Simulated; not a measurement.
# Ba3GaF6, r2SCAN: a self-consistent calculation at fixed positions

Program: an electronic-structure code (development build), plane waves with its own PAW datasets. The cell is a known structure type with other elements put in, at an estimated volume. It was generated, and needn't be a real material.

## Input

Lengths are in Å, energies in eV and positions fractional. Keys for the starting density, mixing and convergence are left out.

```yaml
crystal:
  lattice:
    - [0.0, 4.301768, 4.301768]
    - [4.301768, 0.0, 4.301768]
    - [4.301768, 4.301768, 0.0]
  atoms:
    - { symbol: Ba, position: [0.25, 0.25, 0.25] }
    - { symbol: Ba, position: [0.75, 0.75, 0.75] }
    - { symbol: Ba, position: [0.0, 0.0, 0.0] }
    - { symbol: Ga, position: [0.5, 0.5, 0.5] }
    - { symbol: F, position: [0.7098, 0.2902, 0.2902] }
    - { symbol: F, position: [0.2902, 0.7098, 0.2902] }
    - { symbol: F, position: [0.2902, 0.7098, 0.7098] }
    - { symbol: F, position: [0.7098, 0.2902, 0.7098] }
    - { symbol: F, position: [0.2902, 0.2902, 0.7098] }
    - { symbol: F, position: [0.7098, 0.7098, 0.2902] }
kpoints:
  mp_grid: { grid: [4, 4, 4], shift: [0.0, 0.0, 0.0] }
magnetization:
  spin_polarized: false
scf:
  occupations: { method: fermi_dirac }
  lower_state_search: "off"
hamiltonian:
  pseudopotentials: { kind: paw }
  xc: r2scan
basis:
  ecutwfc: 500
```

## Result

- Free energy: -26549.8345 eV per cell, -2654.9834 eV per atom (its zero depends on the PAW datasets)
- Energy extrapolated to zero smearing: -26549.7164 eV per cell
- Valence electrons: 85
- k-points at the start of the run: 8
- Spin: not polarised

Electrons near each atom are the smooth valence density's integral over a sphere (radii in Å: Ba 1.40, Ga 1.40, F 0.96). The spheres may overlap, only waves up to 11 Å⁻¹ are summed, and the values aren't ionic charges.

| Atom | Electrons |
|---|---|
| Ba 1 | 7.50 |
| Ba 2 | 7.50 |
| Ba 3 | 7.59 |
| Ga 4 | 14.55 |
| F 5 | 6.82 |
| F 6 | 6.82 |
| F 7 | 6.82 |
| F 8 | 6.82 |
| F 9 | 6.82 |
| F 10 | 6.82 |

Long-wave Fourier components of the smooth valence density, as its integral over the cell times exp(-iG·r), in electrons:

| h k l | d, Å | Re | Im |
|---|---|---|---|
| 0 0 1 | 4.967 | -14.1 | 0.00 |
| 0 1 0 | 4.967 | -14.1 | 0.00 |
| 1 0 0 | 4.967 | -14.1 | 0.00 |
| 1 1 1 | 4.967 | -14.1 | 0.00 |
| 0 1 1 | 4.302 | 18.8 | 0.00 |
| 1 0 1 | 4.302 | 18.8 | 0.00 |
| 1 1 0 | 4.302 | 18.8 | 0.00 |
| 0 1 -1 | 3.042 | 11.2 | 0.00 |
| 1 0 -1 | 3.042 | 11.2 | 0.00 |
| 1 1 2 | 3.042 | 11.2 | 0.00 |
| 1 2 1 | 3.042 | 11.2 | 0.00 |
| 1 -1 0 | 3.042 | 11.2 | 0.00 |
| 2 1 1 | 3.042 | 11.2 | 0.00 |
| 0 1 2 | 2.594 | -3.89 | 0.00 |

This state isn't known to be the ground state.
